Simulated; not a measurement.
# Tl2Cl2, r2SCAN: a self-consistent calculation at fixed positions

Program: an electronic-structure code (development build), plane waves with its own PAW datasets. The cell is a known structure type with other elements put in, at an estimated volume. It was generated, and needn't be a real material.

## Input

Lengths are in Å, energies in eV and positions fractional. Keys for the starting density, mixing and convergence are left out.

```yaml
crystal:
  lattice:
    - [5.040292, 0.0, 0.0]
    - [0.0, 5.040292, 0.0]
    - [0.0, 0.0, 4.804642]
  atoms:
    - { symbol: Tl, position: [0.0, 0.5, 0.393] }
    - { symbol: Tl, position: [0.5, 0.0, 0.607] }
    - { symbol: Cl, position: [0.0, 0.0, 0.0] }
    - { symbol: Cl, position: [0.5, 0.5, 0.0] }
kpoints:
  mp_grid: { grid: [4, 4, 4], shift: [0.0, 0.0, 0.5] }
magnetization:
  spin_polarized: false
scf:
  occupations: { method: gaussian, width: 0.141 }
  lower_state_search: "off"
hamiltonian:
  pseudopotentials: { kind: paw }
  xc: r2scan
basis:
  ecutwfc: 500
```

## Result

- Free energy: -25088.5589 eV per cell, -6272.1397 eV per atom (its zero depends on the PAW datasets)
- Energy extrapolated to zero smearing: -25088.5589 eV per cell
- Valence electrons: 40
- k-points at the start of the run: 12
- Spin: not polarised

Electrons near each atom are the smooth valence density's integral over a sphere (radii in Å: Tl 1.40, Cl 1.28). The spheres may overlap, only waves up to 11 Å⁻¹ are summed, and the values aren't ionic charges.

| Atom | Electrons |
|---|---|
| Tl 1 | 11.11 |
| Tl 2 | 11.11 |
| Cl 3 | 6.18 |
| Cl 4 | 6.18 |

Long-wave Fourier components of the smooth valence density, as the integral over the cell of the density times exp(-iG·r), in electrons:

| h k l | d, Å | Re | Im |
|---|---|---|---|
| 0 0 1 | 4.805 | -4.31 | 0.00 |
| 1 1 0 | 3.564 | -7.47 | 0.00 |
| 1 -1 0 | 3.564 | -7.47 | 0.00 |
| 0 1 1 | 3.478 | 0.00 | 9.78 |
| 0 1 -1 | 3.478 | 0.00 | -9.78 |
| 1 0 1 | 3.478 | 0.00 | -9.78 |
| 1 0 -1 | 3.478 | 0.00 | 9.78 |
| 1 1 1 | 2.862 | 17.0 | 0.00 |
| 1 1 -1 | 2.862 | 17.0 | 0.00 |
| 1 -1 1 | 2.862 | 17.0 | 0.00 |
| 1 -1 -1 | 2.862 | 17.0 | 0.00 |
| 0 2 0 | 2.520 | 16.5 | 0.00 |
| 2 0 0 | 2.520 | 16.5 | 0.00 |
| 0 0 2 | 2.402 | 7.11 | 0.00 |

This state isn't known to be the ground state.
